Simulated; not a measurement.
# Bi2Ni2O6, LDA: a self-consistent calculation at fixed positions

Program: an electronic-structure code (development build), plane waves with its own PAW datasets. The cell is a known structure type with other elements put in, at an estimated volume. It was generated, and needn't be a real material.

## Input

Lengths are in Å, energies in eV and positions fractional. Keys for the starting density, mixing and convergence are left out.

```yaml
crystal:
  lattice:
    - [5.638866, 0.0, 0.0]
    - [-2.819433, 4.883405, 0.0]
    - [0.0, -3.2556, 4.679723]
  atoms:
    - { symbol: Bi, position: [0.0, 0.0, 0.0] }
    - { symbol: Bi, position: [0.5, 0.0, 0.5] }
    - { symbol: Ni, position: [0.22155, 0.4431, 0.66465] }
    - { symbol: Ni, position: [0.72155, 0.4431, 0.16465] }
    - { symbol: O, position: [0.40199, 0.92428, 0.86017] }
    - { symbol: O, position: [0.93589, 0.33788, 0.86017] }
    - { symbol: O, position: [0.52229, 0.45818, 0.86017] }
    - { symbol: O, position: [0.43589, 0.45818, 0.36017] }
    - { symbol: O, position: [0.02229, 0.92428, 0.36017] }
    - { symbol: O, position: [0.90199, 0.33788, 0.36017] }
kpoints:
  mp_grid: { grid: [4, 5, 4], shift: [0.5, 0.0, 0.0] }
magnetization:
  spin_polarized: true
  magnetic_field: 13.99
scf:
  occupations: { method: fermi_dirac }
hamiltonian:
  pseudopotentials: { kind: paw }
  xc: lda
basis:
  ecutwfc: 420
```

## Result

- Free energy: -39043.7075 eV per cell, -3904.3707 eV per atom (its zero depends on the PAW datasets)
- Energy extrapolated to zero smearing: -39043.6133 eV per cell
- Valence electrons: 102
- k-points at the start of the run: 40
- Spin: collinear, with every site's spin moment under 0.01 μB

Electrons near each atom are the smooth valence density's integral over a sphere (radii in Å: Bi 1.40, Ni 1.38, O 0.95). The spheres may overlap, only waves up to 11 Å⁻¹ are summed, and the values aren't ionic charges.

| Atom | Electrons |
|---|---|
| Bi 1 | 12.61 |
| Bi 2 | 12.61 |
| Ni 3 | 17.82 |
| Ni 4 | 17.82 |
| O 5 | 5.54 |
| O 6 | 5.54 |
| O 7 | 5.54 |
| O 8 | 5.54 |
| O 9 | 5.54 |
| O 10 | 5.54 |

Long-wave Fourier components of the smooth valence density, as the integral over the cell of the density times exp(-iG·r), in electrons:

| h k l | d, Å | Re | Im |
|---|---|---|---|
| 0 1 0 | 4.009 | -14.3 | -17.1 |
| 1 0 -1 | 4.009 | -14.3 | 17.1 |
| 1 -1 1 | 4.009 | -14.3 | -17.1 |
| 0 1 -2 | 2.850 | 30.1 | -11.2 |
| 1 0 1 | 2.850 | 30.1 | 11.2 |
| 1 -1 -1 | 2.850 | 30.1 | -11.2 |
| 1 1 -1 | 2.819 | 31.3 | 0.00 |
| 1 -2 1 | 2.819 | 31.3 | 0.00 |
| 2 -1 0 | 2.819 | 31.3 | 0.00 |
| 1 1 0 | 2.415 | 8.12 | -6.69 |
| 1 1 -2 | 2.415 | -8.12 | -6.69 |
| 1 -2 0 | 2.415 | -8.12 | -6.69 |
| 1 -2 2 | 2.415 | 8.12 | -6.69 |
| 2 -1 1 | 2.415 | -8.12 | 6.69 |

This state isn't known to be the ground state.
